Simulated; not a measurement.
# Fe2Mn4O8, PBE +U: a self-consistent calculation at fixed positions

Program: an electronic-structure code (development build), plane waves with its own PAW datasets. The cell is a known structure type with other elements put in, at an estimated volume. It was generated, and needn't be a real material.

## Input

Lengths are in Å, energies in eV and positions fractional. Keys for the starting density, mixing and convergence are left out.

```yaml
crystal:
  lattice:
    - [0.0, 4.11951581, 4.11951581]
    - [4.11951581, 0.0, 4.11951581]
    - [4.11951581, 4.11951581, 0.0]
  atoms:
    - { symbol: Fe, position: [0.125, 0.125, 0.125], spin: 4.0 }
    - { symbol: Fe, position: [0.875, 0.875, 0.875], spin: 4.0 }
    - { symbol: Mn, position: [0.5, 0.5, 0.5], spin: -4.5 }
    - { symbol: Mn, position: [0.0, 0.5, 0.5], spin: -4.5 }
    - { symbol: Mn, position: [0.5, 0.5, 0.0], spin: -4.5 }
    - { symbol: Mn, position: [0.5, 0.0, 0.5], spin: -4.5 }
    - { symbol: O, position: [0.2607, 0.2607, 0.2607], spin: 0.0 }
    - { symbol: O, position: [0.2821, 0.7393, 0.7393], spin: 0.0 }
    - { symbol: O, position: [0.2607, 0.2607, 0.7179], spin: 0.0 }
    - { symbol: O, position: [0.7393, 0.2821, 0.7393], spin: 0.0 }
    - { symbol: O, position: [0.7179, 0.2607, 0.2607], spin: 0.0 }
    - { symbol: O, position: [0.7393, 0.7393, 0.7393], spin: 0.0 }
    - { symbol: O, position: [0.2607, 0.7179, 0.2607], spin: 0.0 }
    - { symbol: O, position: [0.7393, 0.7393, 0.2821], spin: 0.0 }
kpoints:
  mp_grid: { grid: [4, 4, 4], shift: [0.0, 0.0, 0.0] }
magnetization:
  spin_polarized: true
scf:
  occupations: { method: fermi_dirac, width: 0.0538 }
hamiltonian:
  pseudopotentials: { kind: paw }
  xc: pbe
  hubbard:
    projectors: all-electron-ortho-atomic
    sites:
      - { species: Fe, l: d, u_eff: 2.38 }
      - { species: Mn, l: d, u_eff: 6.39 }
      - { species: O, l: p, u_eff: 6.55 }
total_charge: -2
basis:
  ecutwfc: 420
```

## Result

- Free energy: -29042.2671 eV per cell, -2074.4476 eV per atom (its zero depends on the PAW datasets)
- Energy extrapolated to zero smearing: -29042.2670 eV per cell
- Valence electrons: 142
- k-points at the start of the run: 8
- Spin: collinear
- Total spin moment of the cell: about -10.0 μB

Electrons near each atom are the smooth valence density's integral over a sphere (radii in Å: Fe 1.40, Mn 1.40, O 0.95). The spheres may overlap, only waves up to 11 Å⁻¹ are summed, and the values aren't ionic charges. The spin moments are the program's own, from other spheres that don't overlap.

| Atom | Electrons | Spin moment, μB |
|---|---|---|
| Fe 1 | 15.95 | 3.57 |
| Fe 2 | 15.95 | 3.57 |
| Mn 3 | 15.38 | -3.96 |
| Mn 4 | 15.38 | -3.96 |
| Mn 5 | 15.38 | -3.96 |
| Mn 6 | 15.38 | -3.96 |
| O 7 | 5.97 | 0.07 |
| O 8 | 5.97 | 0.07 |
| O 9 | 5.97 | 0.07 |
| O 10 | 5.97 | 0.07 |
| O 11 | 5.97 | 0.07 |
| O 12 | 5.97 | 0.07 |
| O 13 | 5.97 | 0.07 |
| O 14 | 5.97 | 0.07 |

Long-wave Fourier components of the smooth valence density, as its integral over the cell times exp(-iG·r), in electrons:

| h k l | d, Å | Re | Im |
|---|---|---|---|
| 0 0 1 | 4.757 | -10.5 | 0.00 |
| 0 1 0 | 4.757 | -10.5 | 0.00 |
| 1 0 0 | 4.757 | -10.5 | 0.00 |
| 1 1 1 | 4.757 | 10.5 | 0.00 |
| 0 1 -1 | 2.913 | 22.7 | 0.00 |
| 1 0 -1 | 2.913 | 22.7 | 0.00 |
| 1 1 2 | 2.913 | -22.7 | 0.00 |
| 1 2 1 | 2.913 | -22.7 | 0.00 |
| 1 -1 0 | 2.913 | 22.7 | 0.00 |
| 2 1 1 | 2.913 | -22.7 | 0.00 |
| 0 1 2 | 2.484 | -31.4 | 0.00 |
| 0 2 1 | 2.484 | -31.4 | 0.00 |
| 1 0 2 | 2.484 | -31.4 | 0.00 |
| 1 1 -1 | 2.484 | 31.4 | 0.00 |

This state isn't known to be the ground state.
